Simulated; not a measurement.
# Ag4In2Nd2, a composed functional: a self-consistent calculation at fixed positions

Program: an electronic-structure code (development build), plane waves with its own PAW datasets. The cell is a slab in vacuum. It was generated, and needn't be a real material.

## Input

Lengths are in Å, energies in eV and positions fractional. Keys for the starting density, mixing and convergence are left out.

```yaml
crystal:
  lattice:
    - [5.027562, 0.0, 0.0]
    - [2.47904, 4.385541, 0.0]
    - [0.0, 0.0, 24.10874825]
  atoms:
    - { symbol: Ag, position: [0.276534, 0.305887, 0.35256911] }
    - { symbol: Ag, position: [0.601185, 0.609044, 0.52410546] }
    - { symbol: Ag, position: [0.967428, 0.983402, 0.44367726] }
    - { symbol: Ag, position: [0.290494, 0.275161, 0.60802271] }
    - { symbol: In, position: [0.294558, 0.284094, 0.47676838] }
    - { symbol: In, position: [0.589047, 0.621022, 0.64743089] }
    - { symbol: Nd, position: [0.627765, 0.626454, 0.39821976] }
    - { symbol: Nd, position: [0.950417, 0.955897, 0.56595692] }
kpoints:
  mp_grid: { grid: [4, 4, 1], shift: [0.0, 0.0, 0.0] }
magnetization:
  spin_polarized: false
scf:
  occupations: { method: gaussian, width: 0.0406 }
  lower_state_search: "off"
hamiltonian:
  pseudopotentials: { kind: paw }
  xc: { exchange: { pbe: 0.83, slater: 0.17 }, correlation: pbe }
efield:
  axis: 3
  dipole_correction: true
basis:
  ecutwfc: 420
```

## Result

- Free energy: -55935.0885 eV per cell, -6991.8861 eV per atom (its zero depends on the PAW datasets)
- Energy extrapolated to zero smearing: -55935.0555 eV per cell
- Valence electrons: 130
- k-points at the start of the run: 10
- Spin: not polarised

Electrons near each atom are the smooth valence density's integral over a sphere (radii in Å: Ag 1.40, In 1.40, Nd 1.40). The spheres may overlap, only waves up to 11 Å⁻¹ are summed, and the values aren't ionic charges.

| Atom | Electrons |
|---|---|
| Ag 1 | 18.00 |
| Ag 2 | 18.10 |
| Ag 3 | 18.10 |
| Ag 4 | 18.04 |
| In 5 | 11.44 |
| In 6 | 11.34 |
| Nd 7 | 11.50 |
| Nd 8 | 11.53 |

Long-wave Fourier components of the smooth valence density, as its integral over the cell times exp(-iG·r), in electrons:

| h k l | d, Å | Re | Im |
|---|---|---|---|
| 0 0 1 | 24.109 | -106 | -1.19 |
| 0 0 2 | 12.054 | 51.7 | 0.70 |
| 0 0 3 | 8.036 | 0.42 | 1.11 |
| 0 0 4 | 6.027 | -23.6 | -1.87 |
| 0 0 5 | 4.822 | 16.4 | -0.48 |
| 0 1 0 | 4.386 | -11.0 | -12.2 |
| 1 0 0 | 4.377 | -12.2 | -12.7 |
| 1 1 0 | 4.347 | -7.72 | -5.22 |
| 0 1 1 | 4.315 | -0.95 | 4.91 |
| 0 1 -1 | 4.315 | 12.5 | 9.52 |
| 1 0 1 | 4.306 | 1.57 | 0.68 |
| 1 0 -1 | 4.306 | 13.0 | 13.4 |
| 1 1 1 | 4.278 | 8.39 | 8.36 |
| 1 1 -1 | 4.278 | -5.05 | 1.04 |

This state isn't known to be the ground state.
